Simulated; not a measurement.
# Gd4In2Ge4, r2SCAN: a self-consistent calculation at fixed positions

Program: an electronic-structure code (development build), plane waves with its own PAW datasets. The cell is a slab in vacuum. It was generated, and needn't be a real material.

## Input

Lengths are in Å, energies in eV and positions fractional. Keys for the starting density, mixing and convergence are left out.

```yaml
crystal:
  lattice:
    - [4.198899, 0.0, 0.0]
    - [0.101204, 10.222192, 0.0]
    - [0.0, 0.0, 21.49871823]
  atoms:
    - { symbol: Gd, position: [0.506302, 0.786393, 0.56541446] }
    - { symbol: Gd, position: [0.501549, 0.109873, 0.48025779] }
    - { symbol: Gd, position: [0.504993, 0.782906, 0.39537241] }
    - { symbol: Gd, position: [0.508964, 0.46465, 0.47960991] }
    - { symbol: In, position: [0.988466, 0.549372, 0.60143592] }
    - { symbol: In, position: [0.008459, 0.040489, 0.60462759] }
    - { symbol: Ge, position: [0.018947, 0.294347, 0.42323738] }
    - { symbol: Ge, position: [0.000865, 0.900815, 0.48167177] }
    - { symbol: Ge, position: [0.997775, 0.285241, 0.53525651] }
    - { symbol: Ge, position: [0.012465, 0.669443, 0.47953186] }
kpoints:
  mp_grid: { grid: [4, 2, 1], shift: [0.5, 0.5, 0.0] }
magnetization:
  spin_polarized: false
scf:
  occupations: { method: fermi_dirac, width: 0.0957 }
hamiltonian:
  pseudopotentials: { kind: paw }
  xc: r2scan
efield:
  axis: 3
  dipole_correction: true
  amplitude: 0.27
basis:
  ecutwfc: 500
```

## Result

- Free energy: -65790.3859 eV per cell, -6579.0386 eV per atom (its zero depends on the PAW datasets)
- Energy extrapolated to zero smearing: -65790.1372 eV per cell
- Valence electrons: 154
- k-points at the start of the run: 4
- Spin: not polarised

Electrons near each atom are the smooth valence density's integral over a sphere (radii in Å: Gd 1.40, In 1.40, Ge 1.40). The spheres may overlap, only waves up to 11 Å⁻¹ are summed, and the values aren't ionic charges.

| Atom | Electrons |
|---|---|
| Gd 1 | 15.84 |
| Gd 2 | 15.85 |
| Gd 3 | 15.87 |
| Gd 4 | 15.86 |
| In 5 | 11.37 |
| In 6 | 11.33 |
| Ge 7 | 12.95 |
| Ge 8 | 13.21 |
| Ge 9 | 13.04 |
| Ge 10 | 13.23 |

Long-wave Fourier components of the smooth valence density, as its integral over the cell times exp(-iG·r), in electrons:

| h k l | d, Å | Re | Im |
|---|---|---|---|
| 0 0 1 | 21.499 | -139 | 0.45 |
| 0 0 2 | 10.749 | 102 | 0.71 |
| 0 1 0 | 10.222 | 1.72 | 12.5 |
| 0 1 1 | 9.232 | -0.54 | -8.48 |
| 0 1 -1 | 9.232 | -1.49 | -10.2 |
| 0 1 2 | 7.407 | -0.05 | -0.03 |
| 0 1 -2 | 7.407 | -1.20 | 3.24 |
| 0 0 3 | 7.166 | -56.7 | -4.17 |
| 0 1 3 | 5.868 | -1.22 | 8.88 |
| 0 1 -3 | 5.868 | 5.46 | 4.61 |
| 0 0 4 | 5.375 | 19.1 | 9.27 |
| 0 2 0 | 5.111 | -16.5 | 5.85 |
| 0 2 1 | 4.973 | 23.5 | 8.62 |
| 0 2 -1 | 4.973 | 6.36 | -19.8 |

This state isn't known to be the ground state.
